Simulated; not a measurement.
# AuNaTi4O8, r2SCAN: a self-consistent calculation at fixed positions

Program: an electronic-structure code (development build), plane waves with its own PAW datasets. The cell is a known structure type with other elements put in, at an estimated volume. It was generated, and needn't be a real material.

## Input

Lengths are in Å, energies in eV and positions fractional. Keys for the starting density, mixing and convergence are left out.

```yaml
crystal:
  lattice:
    - [0.0, 5.18232421, 0.0]
    - [5.18232421, 0.0, 0.0]
    - [2.5911616, 2.5911616, -6.71536475]
  atoms:
    - { symbol: Au, position: [0.0, 0.0, 0.0] }
    - { symbol: Na, position: [0.5, 0.5, 0.0] }
    - { symbol: Ti, position: [0.6178, 0.1178, 0.7644] }
    - { symbol: Ti, position: [0.1178, 0.6178, 0.7644] }
    - { symbol: Ti, position: [0.3822, 0.8822, 0.2356] }
    - { symbol: Ti, position: [0.8822, 0.3822, 0.2356] }
    - { symbol: O, position: [0.35, 0.35, 0.3] }
    - { symbol: O, position: [0.65, 0.65, 0.7] }
    - { symbol: O, position: [0.257, 0.257, 0.486] }
    - { symbol: O, position: [0.743, 0.743, 0.514] }
    - { symbol: O, position: [0.235, 0.235, 0.0] }
    - { symbol: O, position: [0.235, 0.765, 0.0] }
    - { symbol: O, position: [0.765, 0.765, 0.0] }
    - { symbol: O, position: [0.765, 0.235, 0.0] }
kpoints:
  mp_grid: { grid: [4, 4, 3], shift: [0.0, 0.0, 0.5] }
magnetization:
  spin_polarized: false
scf:
  occupations: { method: fermi_dirac }
  lower_state_search: "off"
hamiltonian:
  pseudopotentials: { kind: paw }
  xc: r2scan
basis:
  ecutwfc: 500
```

## Result

- Free energy: -29198.0560 eV per cell, -2085.5754 eV per atom (its zero depends on the PAW datasets)
- Energy extrapolated to zero smearing: -29197.8075 eV per cell
- Valence electrons: 124
- k-points at the start of the run: 17
- Spin: not polarised

Electrons near each atom are the smooth valence density's integral over a sphere (radii in Å: Au 1.40, Na 1.40, Ti 1.40, O 0.95). The spheres may overlap, only waves up to 11 Å⁻¹ are summed, and the values aren't ionic charges.

| Atom | Electrons |
|---|---|
| Au 1 | 20.65 |
| Na 2 | 10.04 |
| Ti 3 | 10.44 |
| Ti 4 | 10.44 |
| Ti 5 | 10.44 |
| Ti 6 | 10.44 |
| O 7 | 6.07 |
| O 8 | 6.07 |
| O 9 | 5.97 |
| O 10 | 5.97 |
| O 11 | 5.98 |
| O 12 | 5.98 |
| O 13 | 5.98 |
| O 14 | 5.98 |

Long-wave Fourier components of the smooth valence density, as its integral over the cell times exp(-iG·r), in electrons:

| h k l | d, Å | Re | Im |
|---|---|---|---|
| 0 0 1 | 6.715 | 37.1 | 0.00 |
| 0 1 0 | 4.835 | 2.85 | 0.00 |
| 0 1 1 | 4.835 | 2.85 | 0.00 |
| 1 0 0 | 4.835 | 2.85 | 0.00 |
| 1 0 1 | 4.835 | 2.85 | 0.00 |
| 1 1 1 | 3.664 | 7.13 | 0.00 |
| 1 -1 0 | 3.664 | 7.13 | 0.00 |
| 0 1 -1 | 3.388 | 17.2 | 0.00 |
| 1 0 -1 | 3.388 | 17.2 | 0.00 |
| 0 1 2 | 3.388 | 17.2 | 0.00 |
| 1 0 2 | 3.388 | 17.2 | 0.00 |
| 0 0 2 | 3.358 | 9.88 | 0.00 |
| 1 1 0 | 3.217 | 4.65 | 0.00 |
| 1 1 2 | 3.217 | 4.65 | 0.00 |

This state isn't known to be the ground state.
